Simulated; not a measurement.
# Co5Th, revPBE +U: a self-consistent calculation at fixed positions

Program: an electronic-structure code (development build), plane waves with its own PAW datasets. The cell is a known structure type with other elements put in, at an estimated volume. It was generated, and needn't be a real material.

## Input

Lengths are in Å, energies in eV and positions fractional. Keys for the starting density, mixing and convergence are left out.

```yaml
crystal:
  lattice:
    - [5.085846, 0.0, 0.0]
    - [-2.542923, 4.404476, 0.0]
    - [0.0, 0.0, 4.024184]
  atoms:
    - { symbol: Co, position: [0.3333, 0.6667, 0.0] }
    - { symbol: Co, position: [0.6666, 0.3333, 0.0] }
    - { symbol: Co, position: [0.5, 0.0, 0.5] }
    - { symbol: Co, position: [0.5, 0.5, 0.5] }
    - { symbol: Co, position: [0.0, 0.5, 0.5] }
    - { symbol: Th, position: [0.0, 0.0, 0.0] }
kpoints:
  mp_grid: { grid: [4, 4, 5], shift: [0.0, 0.0, 0.0] }
magnetization:
  spin_polarized: false
scf:
  occupations: { method: gaussian, width: 0.0434 }
  lower_state_search: "off"
hamiltonian:
  pseudopotentials: { kind: paw }
  xc: revpbe
  hubbard:
    projectors: all-electron-ortho-atomic
    sites: [{ species: Co, l: d, u_eff: 2.9 }]
basis:
  ecutwfc: 420
```

## Result

- Free energy: -38883.1993 eV per cell, -6480.5332 eV per atom (its zero depends on the PAW datasets)
- Energy extrapolated to zero smearing: -38883.1960 eV per cell
- Valence electrons: 97
- k-points at the start of the run: 21
- Spin: not polarised

Electrons near each atom are the smooth valence density's integral over a sphere (radii in Å: Co 1.39, Th 1.40). The spheres may overlap, only waves up to 11 Å⁻¹ are summed, and the values aren't ionic charges.

| Atom | Electrons |
|---|---|
| Co 1 | 16.86 |
| Co 2 | 16.86 |
| Co 3 | 16.85 |
| Co 4 | 16.86 |
| Co 5 | 16.86 |
| Th 6 | 8.60 |

Eigenvalues of the Hubbard occupation matrices (for one spin):

- Co 1 3d: 0.69 0.69 0.87 0.87 0.88
- Co 2 3d: 0.69 0.69 0.87 0.87 0.88
- Co 3 3d: 0.67 0.73 0.77 0.90 0.90
- Co 4 3d: 0.67 0.73 0.77 0.90 0.90
- Co 5 3d: 0.67 0.73 0.77 0.90 0.90

Long-wave Fourier components of the smooth valence density, as its integral over the cell times exp(-iG·r), in electrons:

| h k l | d, Å | Re | Im |
|---|---|---|---|
| 0 1 0 | 4.404 | -22.5 | 0.00 |
| 1 0 0 | 4.404 | -22.5 | 0.00 |
| 1 -1 0 | 4.404 | -22.5 | 0.00 |
| 0 0 1 | 4.024 | -8.03 | 0.00 |
| 0 1 1 | 2.971 | 3.72 | 0.00 |
| 0 1 -1 | 2.971 | 3.72 | 0.00 |
| 1 0 1 | 2.971 | 3.71 | 0.00 |
| 1 0 -1 | 2.971 | 3.71 | 0.00 |
| 1 -1 1 | 2.971 | 3.71 | 0.00 |
| 1 -1 -1 | 2.971 | 3.71 | 0.00 |
| 1 1 0 | 2.543 | 13.9 | 0.01 |
| 1 -2 0 | 2.543 | 13.9 | 0.01 |
| 2 -1 0 | 2.543 | 13.9 | 0.01 |
| 0 2 0 | 2.202 | 22.3 | 0.00 |

This state isn't known to be the ground state.
